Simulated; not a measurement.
# Tl6La2, PBE: a self-consistent calculation at fixed positions

Program: an electronic-structure code (development build), plane waves with its own PAW datasets. The cell is strained, with displaced atoms. It was generated, and needn't be a real material.

## Input

Lengths are in Å, energies in eV and positions fractional. Keys for the starting density, mixing and convergence are left out.

```yaml
crystal:
  lattice:
    - [9.661382, -0.020876, -0.04113]
    - [-0.010438, 4.865579, -0.016203]
    - [-0.020565, -0.016203, 4.869443]
  atoms:
    - { symbol: Tl, position: [0.054097, 0.398611, 0.498399] }
    - { symbol: Tl, position: [0.524491, 0.467414, 0.560221] }
    - { symbol: Tl, position: [0.250948, 0.003083, 0.558308] }
    - { symbol: Tl, position: [0.760054, 0.877248, 0.476327] }
    - { symbol: Tl, position: [0.25915, 0.529653, 0.011754] }
    - { symbol: Tl, position: [0.72154, 0.503282, 0.992693] }
    - { symbol: La, position: [0.000176, 0.987252, 0.959992] }
    - { symbol: La, position: [0.474422, 0.973076, 0.04598] }
kpoints:
  mp_grid: { grid: [2, 4, 4], shift: [0.5, 0.0, 0.0] }
magnetization:
  spin_polarized: false
scf:
  occupations: { method: fermi_dirac }
  lower_state_search: "off"
hamiltonian:
  pseudopotentials: { kind: paw }
  xc: pbe
basis:
  ecutwfc: 420
```

## Result

- Free energy: -81166.1274 eV per cell, -10145.7659 eV per atom (its zero depends on the PAW datasets)
- Energy extrapolated to zero smearing: -81166.0557 eV per cell
- Valence electrons: 100
- k-points at the start of the run: 16
- Spin: not polarised

Electrons near each atom are the smooth valence density's integral over a sphere (radii in Å: Tl 1.40, La 1.40). The spheres may overlap, only waves up to 11 Å⁻¹ are summed, and the values aren't ionic charges.

| Atom | Electrons |
|---|---|
| Tl 1 | 11.39 |
| Tl 2 | 11.36 |
| Tl 3 | 11.43 |
| Tl 4 | 11.33 |
| Tl 5 | 11.39 |
| Tl 6 | 11.37 |
| La 7 | 8.22 |
| La 8 | 8.25 |

Long-wave Fourier components of the smooth valence density, as its integral over the cell times exp(-iG·r), in electrons:

| h k l | d, Å | Re | Im |
|---|---|---|---|
| 1 0 0 | 9.661 | -2.59 | -3.97 |
| 0 0 1 | 4.869 | -4.75 | 5.15 |
| 0 1 0 | 4.865 | -6.29 | 2.61 |
| 2 0 0 | 4.830 | -7.95 | -7.94 |
| 1 0 -1 | 4.363 | -5.64 | 0.34 |
| 1 -1 0 | 4.353 | 11.2 | 1.03 |
| 1 1 0 | 4.338 | -1.83 | -6.29 |
| 1 0 1 | 4.333 | -0.06 | -0.07 |
| 0 1 -1 | 3.453 | -7.50 | 4.41 |
| 2 0 -1 | 3.444 | -5.76 | 4.49 |
| 2 -1 0 | 3.436 | 3.15 | 21.4 |
| 0 1 1 | 3.430 | -4.18 | 2.98 |
| 2 1 0 | 3.421 | -5.89 | -0.44 |
| 2 0 1 | 3.415 | -2.58 | 6.84 |

This state isn't known to be the ground state.
